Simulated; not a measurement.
# SrFeO2, PBE: a self-consistent calculation at fixed positions

Program: an electronic-structure code (development build), plane waves with its own PAW datasets. The cell is strained, with displaced atoms. It was generated, and needn't be a real material.

## Input

Lengths are in Å, energies in eV and positions fractional. Keys for the starting density, mixing and convergence are left out.

```yaml
crystal:
  lattice:
    - [3.957801, 0.023823, 0.000325]
    - [0.023823, 3.908893, -0.028635]
    - [0.000283, -0.024931, 3.418128]
  atoms:
    - { symbol: Sr, position: [0.495299, 0.505918, 0.526543] }
    - { symbol: Fe, position: [0.974298, 0.028367, 0.007634] }
    - { symbol: O, position: [0.507632, 0.996705, 0.982226] }
    - { symbol: O, position: [0.025433, 0.465334, 0.987847] }
kpoints:
  mp_grid: { grid: [5, 5, 5], shift: [0.5, 0.5, 0.5] }
magnetization:
  spin_polarized: true
scf:
  occupations: { method: fermi_dirac }
hamiltonian:
  pseudopotentials: { kind: paw }
  xc: pbe
basis:
  ecutwfc: 420
```

## Result

- Free energy: -9161.8710 eV per cell, -2290.4677 eV per atom (its zero depends on the PAW datasets)
- Energy extrapolated to zero smearing: -9161.8454 eV per cell
- Valence electrons: 38
- k-points at the start of the run: 63
- Spin: collinear
- Total spin moment of the cell: about 3.3 μB

Electrons near each atom are the smooth valence density's integral over a sphere (radii in Å: Sr 1.40, Fe 1.40, O 0.95). The spheres may overlap, only waves up to 11 Å⁻¹ are summed, and the values aren't ionic charges. The spin moments are the program's own, from other spheres that don't overlap.

| Atom | Electrons | Spin moment, μB |
|---|---|---|
| Sr 1 | 8.18 | -0.01 |
| Fe 2 | 16.36 | 2.54 |
| O 3 | 5.70 | 0.14 |
| O 4 | 5.75 | 0.16 |

Long-wave Fourier components of the smooth valence density, as its integral over the cell times exp(-iG·r), in electrons:

| h k l | d, Å | Re | Im |
|---|---|---|---|
| 1 0 0 | 3.958 | 6.49 | 1.32 |
| 0 1 0 | 3.908 | 6.67 | -3.07 |
| 0 0 1 | 3.418 | 16.3 | 1.24 |
| 1 1 0 | 2.798 | 6.62 | -0.35 |
| 1 -1 0 | 2.764 | 6.20 | 5.80 |
| 0 1 -1 | 2.592 | 14.0 | -1.80 |
| 1 0 1 | 2.587 | 14.0 | 0.06 |
| 1 0 -1 | 2.586 | 13.7 | 2.59 |
| 0 1 1 | 2.554 | 13.7 | -3.69 |
| 1 1 -1 | 2.176 | -0.45 | 0.37 |
| 1 -1 1 | 2.160 | -0.68 | 3.75 |
| 1 1 1 | 2.154 | -0.38 | -0.84 |
| 1 -1 -1 | 2.138 | -0.61 | 4.83 |
| 2 0 0 | 1.979 | 16.0 | 1.57 |

This state isn't known to be the ground state.
